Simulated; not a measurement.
# NiTi, r2SCAN: a self-consistent calculation at fixed positions

Program: an electronic-structure code (development build), plane waves with its own PAW datasets. The cell is a known structure type with other elements put in, then strained and with its atoms displaced. It was generated, and needn't be a real material.

## Input

Lengths are in Å, energies in eV and positions fractional. Keys for the starting density, mixing and convergence are left out.

```yaml
crystal:
  lattice:
    - [3.10892, 0.066268, -0.015018]
    - [0.066268, 3.043897, -0.068326]
    - [-0.015018, -0.068326, 3.039075]
  atoms:
    - { symbol: Ni, position: [0.009928, 0.012574, 0.015571] }
    - { symbol: Ti, position: [0.537394, 0.53956, 0.473623] }
kpoints:
  mp_grid: { grid: [6, 6, 6], shift: [0.5, 0.0, 0.0] }
magnetization:
  spin_polarized: false
scf:
  occupations: { method: fermi_dirac }
  lower_state_search: "off"
hamiltonian:
  pseudopotentials: { kind: paw }
  xc: r2scan
basis:
  ecutwfc: 500
```

## Result

- Free energy: -8350.2497 eV per cell, -4175.1249 eV per atom (its zero depends on the PAW datasets)
- Energy extrapolated to zero smearing: -8350.1998 eV per cell
- Valence electrons: 30
- k-points at the start of the run: 108
- Spin: not polarised

Electrons near each atom are the smooth valence density's integral over a sphere (radii in Å: Ni 1.38, Ti 1.40). The spheres may overlap, only waves up to 11 Å⁻¹ are summed, and the values aren't ionic charges.

| Atom | Electrons |
|---|---|
| Ni 1 | 17.79 |
| Ti 2 | 10.92 |

Long-wave Fourier components of the smooth valence density, as its integral over the cell times exp(-iG·r), in electrons:

| h k l | d, Å | Re | Im |
|---|---|---|---|
| 1 0 0 | 3.107 | 6.61 | 0.89 |
| 0 1 0 | 3.039 | 6.61 | 0.73 |
| 0 0 1 | 3.037 | 6.46 | -2.57 |
| 1 1 0 | 2.221 | 16.0 | -4.10 |
| 0 1 -1 | 2.198 | 16.1 | -1.93 |
| 1 0 -1 | 2.181 | 16.0 | -1.66 |
| 1 0 1 | 2.163 | 16.2 | -2.14 |
| 1 -1 0 | 2.128 | 16.1 | 0.25 |
| 0 1 1 | 2.102 | 15.8 | -2.33 |
| 1 1 -1 | 1.826 | 6.19 | 2.16 |
| 1 -1 1 | 1.764 | 5.27 | -1.47 |
| 1 1 1 | 1.760 | 5.17 | -0.94 |
| 1 -1 -1 | 1.722 | 5.15 | 1.61 |
| 2 0 0 | 1.553 | 11.0 | -2.46 |

This state isn't known to be the ground state.
